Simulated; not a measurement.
# NiAgO2, a composed functional: a self-consistent calculation at fixed positions

Program: an electronic-structure code (development build), plane waves with its own PAW datasets. The cell is strained, with displaced atoms. It was generated, and needn't be a real material.

## Input

Lengths are in Å, energies in eV and positions fractional. Keys for the starting density, mixing and convergence are left out.

```yaml
crystal:
  lattice:
    - [2.958446, -0.067142, -0.000376]
    - [-1.537369, 2.636484, -0.103114]
    - [0.037981, -1.983796, 6.267969]
  atoms:
    - { symbol: Ni, position: [0.514118, 0.997582, 0.497634], spin: 2.0 }
    - { symbol: Ag, position: [0.998118, 0.009416, 0.000597] }
    - { symbol: O, position: [0.120203, 0.227196, 0.346105] }
    - { symbol: O, position: [0.877659, 0.769593, 0.657573] }
kpoints:
  mp_grid: { grid: [7, 7, 3], shift: [0, 0, 0] }
magnetization:
  spin_polarized: true
scf:
  occupations: { method: fermi_dirac }
hamiltonian:
  pseudopotentials: { kind: paw }
  xc:
    exchange: hjs_pbesol
    correlation: pbesol
    exx: { coeff: 0.163, omega: 0.17 }
basis:
  ecutwfc: 420
```

## Result

- Free energy: -14468.0027 eV per cell, -3617.0007 eV per atom (its zero depends on the PAW datasets)
- Energy extrapolated to zero smearing: -14467.9975 eV per cell
- Valence electrons: 49
- k-points at the start of the run: 74
- Spin: collinear
- Total spin moment of the cell: about 1.0 μB

Electrons near each atom are the smooth valence density's integral over a sphere (radii in Å: Ni 1.38, Ag 1.40, O 0.95). The spheres may overlap, only waves up to 11 Å⁻¹ are summed, and the values aren't ionic charges. The spin moments are the program's own, from other spheres that don't overlap.

| Atom | Electrons | Spin moment, μB |
|---|---|---|
| Ni 1 | 18.22 | 0.89 |
| Ag 2 | 18.05 | -0.01 |
| O 3 | 5.64 | 0.04 |
| O 4 | 5.63 | 0.03 |

Long-wave Fourier components of the smooth valence density, as its integral over the cell times exp(-iG·r), in electrons:

| h k l | d, Å | Re | Im |
|---|---|---|---|
| 0 0 1 | 6.184 | -5.81 | -0.23 |
| 0 0 2 | 3.092 | 23.1 | 0.38 |
| 0 1 -1 | 2.598 | 4.68 | -0.49 |
| 1 -1 0 | 2.581 | 4.93 | 2.06 |
| 1 -1 1 | 2.546 | 23.9 | -0.37 |
| 1 0 0 | 2.484 | 4.16 | 1.23 |
| 1 0 -1 | 2.458 | 23.9 | -1.05 |
| 0 1 0 | 2.449 | 23.7 | -0.44 |
| 0 1 -2 | 2.345 | 14.9 | -0.93 |
| 1 -1 -1 | 2.245 | 14.4 | -0.69 |
| 1 -1 2 | 2.179 | -7.48 | 1.57 |
| 1 0 1 | 2.177 | 14.0 | -0.72 |
| 1 0 -2 | 2.126 | -7.63 | 1.30 |
| 0 0 3 | 2.062 | 4.27 | -0.79 |

This state isn't known to be the ground state.
